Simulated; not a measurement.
# I4, a composed functional: a self-consistent calculation at fixed positions

Program: an electronic-structure code (development build), plane waves with its own PAW datasets. The cell is strained, with displaced atoms. It was generated, and needn't be a real material.

## Input

Lengths are in Å, energies in eV and positions fractional. Keys for the starting density, mixing and convergence are left out.

```yaml
crystal:
  lattice:
    - [3.67734, 2.350932, 0.011674]
    - [3.695941, -2.379315, 0.007723]
    - [-0.026556, -0.008254, -10.304777]
  atoms:
    - { symbol: I, position: [0.179715, 0.862236, 0.846039] }
    - { symbol: I, position: [0.275459, 0.660157, 0.373178] }
    - { symbol: I, position: [0.779225, 0.231638, 0.143343] }
    - { symbol: I, position: [0.655278, 0.3435, 0.606045] }
kpoints:
  mp_grid: { grid: [5, 5, 2], shift: [0.0, 0.0, 0.5] }
magnetization:
  spin_polarized: false
scf:
  occupations: { method: fermi_dirac }
  lower_state_search: "off"
hamiltonian:
  pseudopotentials: { kind: paw }
  xc: { exchange: rpbe, correlation: lda }
basis:
  ecutwfc: 420
```

## Result

- Free energy: -30330.9136 eV per cell, -7582.7284 eV per atom (its zero depends on the PAW datasets)
- Energy extrapolated to zero smearing: -30330.8849 eV per cell
- Valence electrons: 68
- k-points at the start of the run: 25
- Spin: not polarised

Electrons near each atom are the smooth valence density's integral over a sphere (radii in Å: I 1.40). The spheres may overlap, only waves up to 11 Å⁻¹ are summed, and the values aren't ionic charges.

| Atom | Electrons |
|---|---|
| I 1 | 14.96 |
| I 2 | 14.97 |
| I 3 | 14.96 |
| I 4 | 14.97 |

Long-wave Fourier components of the smooth valence density, as its integral over the cell times exp(-iG·r), in electrons:

| h k l | d, Å | Re | Im |
|---|---|---|---|
| 0 0 1 | 10.305 | -4.71 | -0.91 |
| 0 0 2 | 5.152 | -5.16 | -0.16 |
| 0 1 0 | 3.995 | -3.97 | -2.73 |
| 1 0 0 | 3.967 | -1.34 | -0.98 |
| 0 1 -1 | 3.727 | 18.2 | -7.14 |
| 0 1 1 | 3.723 | 11.3 | 4.30 |
| 1 0 -1 | 3.708 | 7.10 | 1.88 |
| 1 0 1 | 3.697 | 14.2 | 1.32 |
| 1 1 0 | 3.687 | 45.3 | 0.83 |
| 1 1 -1 | 3.477 | -7.80 | -4.97 |
| 1 1 1 | 3.465 | 1.95 | -5.55 |
| 0 0 3 | 3.435 | -8.30 | 0.45 |
| 0 1 -2 | 3.159 | 31.2 | -7.99 |
| 0 1 2 | 3.155 | -39.1 | 2.53 |

This state isn't known to be the ground state.
